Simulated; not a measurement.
# Br4F12, a composed functional: a self-consistent calculation at fixed positions

Program: an electronic-structure code (development build), plane waves with its own PAW datasets. The cell is a known structure type with other elements put in, at an estimated volume. It was generated, and needn't be a real material.

## Input

Lengths are in Å, energies in eV and positions fractional. Keys for the starting density, mixing and convergence are left out.

```yaml
crystal:
  lattice:
    - [9.049017, 0.0, 0.0]
    - [0.0, 6.248131, 0.0]
    - [0.0, 0.0, 4.637365]
  atoms:
    - { symbol: Br, position: [0.1582, 0.25, 0.379] }
    - { symbol: Br, position: [0.3418, 0.75, 0.879] }
    - { symbol: Br, position: [0.6582, 0.25, 0.121] }
    - { symbol: Br, position: [0.8418, 0.75, 0.621] }
    - { symbol: F, position: [0.0422, 0.25, 0.101] }
    - { symbol: F, position: [0.4578, 0.75, 0.601] }
    - { symbol: F, position: [0.5422, 0.25, 0.399] }
    - { symbol: F, position: [0.9578, 0.75, 0.899] }
    - { symbol: F, position: [0.1517, 0.5315, 0.3634] }
    - { symbol: F, position: [0.3483, 0.4685, 0.8634] }
    - { symbol: F, position: [0.6517, 0.9685, 0.1366] }
    - { symbol: F, position: [0.8483, 0.0315, 0.6366] }
    - { symbol: F, position: [0.8483, 0.4685, 0.6366] }
    - { symbol: F, position: [0.6517, 0.5315, 0.1366] }
    - { symbol: F, position: [0.3483, 0.0315, 0.8634] }
    - { symbol: F, position: [0.1517, 0.9685, 0.3634] }
kpoints:
  mp_grid: { grid: [2, 3, 4], shift: [0.5, 0.0, 0.5] }
magnetization:
  spin_polarized: false
scf:
  occupations: { method: gaussian, width: 0.1566 }
  lower_state_search: "off"
hamiltonian:
  pseudopotentials: { kind: paw }
  xc: { exchange: r2scan, correlation: pbe }
basis:
  ecutwfc: 500
```

## Result

- Free energy: -20864.8639 eV per cell, -1304.0540 eV per atom (its zero depends on the PAW datasets)
- Energy extrapolated to zero smearing: -20864.8639 eV per cell
- Valence electrons: 112
- k-points at the start of the run: 4
- Spin: not polarised

Electrons near each atom are the smooth valence density's integral over a sphere (radii in Å: Br 1.40, F 0.96). The spheres may overlap, only waves up to 11 Å⁻¹ are summed, and the values aren't ionic charges.

| Atom | Electrons |
|---|---|
| Br 1 | 7.64 |
| Br 2 | 7.64 |
| Br 3 | 7.64 |
| Br 4 | 7.64 |
| F 5 | 6.79 |
| F 6 | 6.79 |
| F 7 | 6.79 |
| F 8 | 6.79 |
| F 9 | 6.78 |
| F 10 | 6.78 |
| F 11 | 6.78 |
| F 12 | 6.78 |
| F 13 | 6.78 |
| F 14 | 6.78 |
| F 15 | 6.78 |
| F 16 | 6.78 |

Long-wave Fourier components of the smooth valence density, as its integral over the cell times exp(-iG·r), in electrons:

| h k l | d, Å | Re | Im |
|---|---|---|---|
| 2 0 0 | 4.524 | -2.07 | 0.00 |
| 1 0 1 | 4.127 | -6.15 | 0.00 |
| 1 0 -1 | 4.127 | -6.15 | 0.00 |
| 0 1 1 | 3.724 | -16.5 | 0.00 |
| 0 1 -1 | 3.724 | 16.5 | 0.00 |
| 2 1 0 | 3.665 | -15.5 | 0.00 |
| 2 -1 0 | 3.665 | 15.5 | 0.00 |
| 1 1 1 | 3.444 | -1.94 | 0.00 |
| 1 1 -1 | 3.444 | -1.94 | 0.00 |
| 1 -1 1 | 3.444 | 1.94 | 0.00 |
| 1 -1 -1 | 3.444 | 1.94 | 0.00 |
| 2 0 1 | 3.239 | -45.7 | 0.00 |
| 2 0 -1 | 3.239 | 45.7 | 0.00 |
| 0 2 0 | 3.124 | 7.87 | 0.00 |

This state isn't known to be the ground state.
